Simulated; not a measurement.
# Ho4In2Ge4, PBE: a self-consistent calculation at fixed positions

Program: an electronic-structure code (development build), plane waves with its own PAW datasets. The cell matches entry 4000653 of the Crystallography Open Database, at 0.984 times its volume per atom.

## Input

Lengths are in Å, energies in eV and positions fractional. Keys for the starting density, mixing and convergence are left out.

```yaml
crystal:
  lattice:
    - [7.207567, 0.0, 0.0]
    - [0.0, 7.207567, 0.0]
    - [0.0, 0.0, 4.132238]
  atoms:
    - { symbol: Ho, position: [0.17773, 0.67773, 0.5] }
    - { symbol: Ho, position: [0.32227, 0.17773, 0.5] }
    - { symbol: Ho, position: [0.82227, 0.32227, 0.5] }
    - { symbol: Ho, position: [0.67773, 0.82227, 0.5] }
    - { symbol: In, position: [0.0, 0.0, 0.0] }
    - { symbol: In, position: [0.5, 0.5, 0.0] }
    - { symbol: Ge, position: [0.37749, 0.87749, 0.0] }
    - { symbol: Ge, position: [0.12251, 0.37749, 0.0] }
    - { symbol: Ge, position: [0.62251, 0.12251, 0.0] }
    - { symbol: Ge, position: [0.87749, 0.62251, 0.0] }
kpoints:
  mp_grid: { grid: [3, 3, 4], shift: [0.0, 0.0, 0.5] }
magnetization:
  spin_polarized: false
scf:
  occupations: { method: fermi_dirac }
  lower_state_search: "off"
hamiltonian:
  pseudopotentials: { kind: paw }
  xc: pbe
basis:
  ecutwfc: 420
```

## Result

- Free energy: -73650.1696 eV per cell, -7365.0170 eV per atom (its zero depends on the PAW datasets)
- Energy extrapolated to zero smearing: -73648.8260 eV per cell
- Valence electrons: 166
- k-points at the start of the run: 6
- Spin: not polarised

Electrons near each atom are the smooth valence density's integral over a sphere (radii in Å: Ho 1.40, In 1.40, Ge 1.40). The spheres may overlap, only waves up to 11 Å⁻¹ are summed, and the values aren't ionic charges.

| Atom | Electrons |
|---|---|
| Ho 1 | 19.03 |
| Ho 2 | 19.03 |
| Ho 3 | 19.03 |
| Ho 4 | 19.03 |
| In 5 | 11.47 |
| In 6 | 11.47 |
| Ge 7 | 13.13 |
| Ge 8 | 13.13 |
| Ge 9 | 13.13 |
| Ge 10 | 13.13 |

Long-wave Fourier components of the smooth valence density, as its integral over the cell times exp(-iG·r), in electrons:

| h k l | d, Å | Re | Im |
|---|---|---|---|
| 1 1 0 | 5.096 | -17.5 | 0.00 |
| 1 -1 0 | 5.096 | -17.5 | 0.00 |
| 0 0 1 | 4.132 | -0.95 | 0.00 |
| 0 2 0 | 3.604 | -18.5 | 0.00 |
| 2 0 0 | 3.604 | -18.5 | 0.00 |
| 1 2 0 | 3.223 | -12.0 | 0.00 |
| 1 -2 0 | 3.223 | 12.0 | 0.00 |
| 2 1 0 | 3.223 | 12.0 | 0.00 |
| 2 -1 0 | 3.223 | -12.0 | 0.00 |
| 1 1 1 | 3.210 | 6.18 | 0.00 |
| 1 1 -1 | 3.210 | 6.18 | 0.00 |
| 1 -1 1 | 3.210 | 6.18 | 0.00 |
| 1 -1 -1 | 3.210 | 6.18 | 0.00 |
| 0 2 1 | 2.716 | 45.9 | 0.00 |

This state isn't known to be the ground state.
